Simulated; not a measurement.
# O6SbBa2Bi, PBE with spin-orbit coupling: a self-consistent calculation at fixed positions

Program: an electronic-structure code (development build), plane waves with its own PAW datasets. The cell is a crystal's, with a point defect. It was generated, and needn't be a real material. It carries a charge of -2 e.

## Input

Lengths are in Å, energies in eV and positions fractional. Keys for the starting density, mixing and convergence are left out.

```yaml
crystal:
  lattice:
    - [6.068689, 0.197595, -0.033594]
    - [3.189432, 5.288899, -0.008638]
    - [3.04745, 1.829869, 4.813892]
  atoms:
    - { symbol: O, position: [0.214157, 0.265987, 0.740789] }
    - { symbol: O, position: [0.686924, 0.274349, 0.304744] }
    - { symbol: O, position: [0.289104, 0.725933, 0.256034] }
    - { symbol: O, position: [0.823424, 0.693412, 0.277153] }
    - { symbol: O, position: [0.275055, 0.795937, 0.677617] }
    - { symbol: Sb, position: [0.709108, 0.311882, 0.74824] }
    - { symbol: Ba, position: [0.266138, 0.319993, 0.280682] }
    - { symbol: Ba, position: [0.742922, 0.741035, 0.725263] }
    - { symbol: O, position: [0.49592, 0.51995, 0.525839] }
    - { symbol: Bi, position: [0.986073, 0.986386, 0.022783] }
kpoints:
  mp_grid: { grid: [4, 4, 4], shift: [0.0, 0.0, 0.5] }
magnetization:
  noncollinear: true
  spin_orbit: true
scf:
  occupations: { method: fermi_dirac }
hamiltonian:
  pseudopotentials: { kind: paw_fr }
  xc: pbe
total_charge: -2
basis:
  ecutwfc: 420
```

## Result

- Free energy: -34202.0028 eV per cell, -3420.2003 eV per atom (its zero depends on the PAW datasets)
- Energy extrapolated to zero smearing: -34201.9432 eV per cell
- Valence electrons: 88
- k-points at the start of the run: 32
- Spin: spinor wavefunctions, with every site's spin moment under 0.01 μB

Electrons near each atom are the smooth valence density's integral over a sphere (radii in Å: O 0.95, Sb 1.40, Ba 1.40, Bi 1.40). The spheres may overlap, only waves up to 11 Å⁻¹ are summed, and the values aren't ionic charges.

| Atom | Electrons |
|---|---|
| O 1 | 5.62 |
| O 2 | 5.56 |
| O 3 | 5.59 |
| O 4 | 5.75 |
| O 5 | 5.56 |
| Sb 6 | 14.29 |
| Ba 7 | 7.74 |
| Ba 8 | 7.63 |
| O 9 | 5.63 |
| Bi 10 | 13.50 |

Long-wave Fourier components of the smooth valence density, as the integral over the cell of the density times exp(-iG·r), in electrons:

| h k l | d, Å | Re | Im |
|---|---|---|---|
| 1 1 1 | 5.025 | 15.0 | 6.66 |
| 0 1 0 | 4.876 | -4.19 | -4.00 |
| 0 0 1 | 4.828 | -2.11 | 5.49 |
| 1 0 0 | 4.825 | 1.35 | 6.25 |
| 1 1 0 | 4.341 | 20.8 | 0.56 |
| 0 1 1 | 4.219 | 21.6 | -1.05 |
| 1 0 1 | 4.142 | 8.35 | -1.89 |
| 1 2 1 | 3.085 | 11.4 | -5.75 |
| 2 1 1 | 3.030 | 5.87 | 0.86 |
| 1 1 2 | 2.989 | 4.10 | -3.15 |
| 1 0 -1 | 2.969 | 15.7 | 3.86 |
| 0 1 -1 | 2.965 | 5.14 | -0.44 |
| 1 -1 0 | 2.924 | 6.24 | -6.48 |
| 2 2 1 | 2.650 | 0.19 | 7.87 |

This state isn't known to be the ground state.
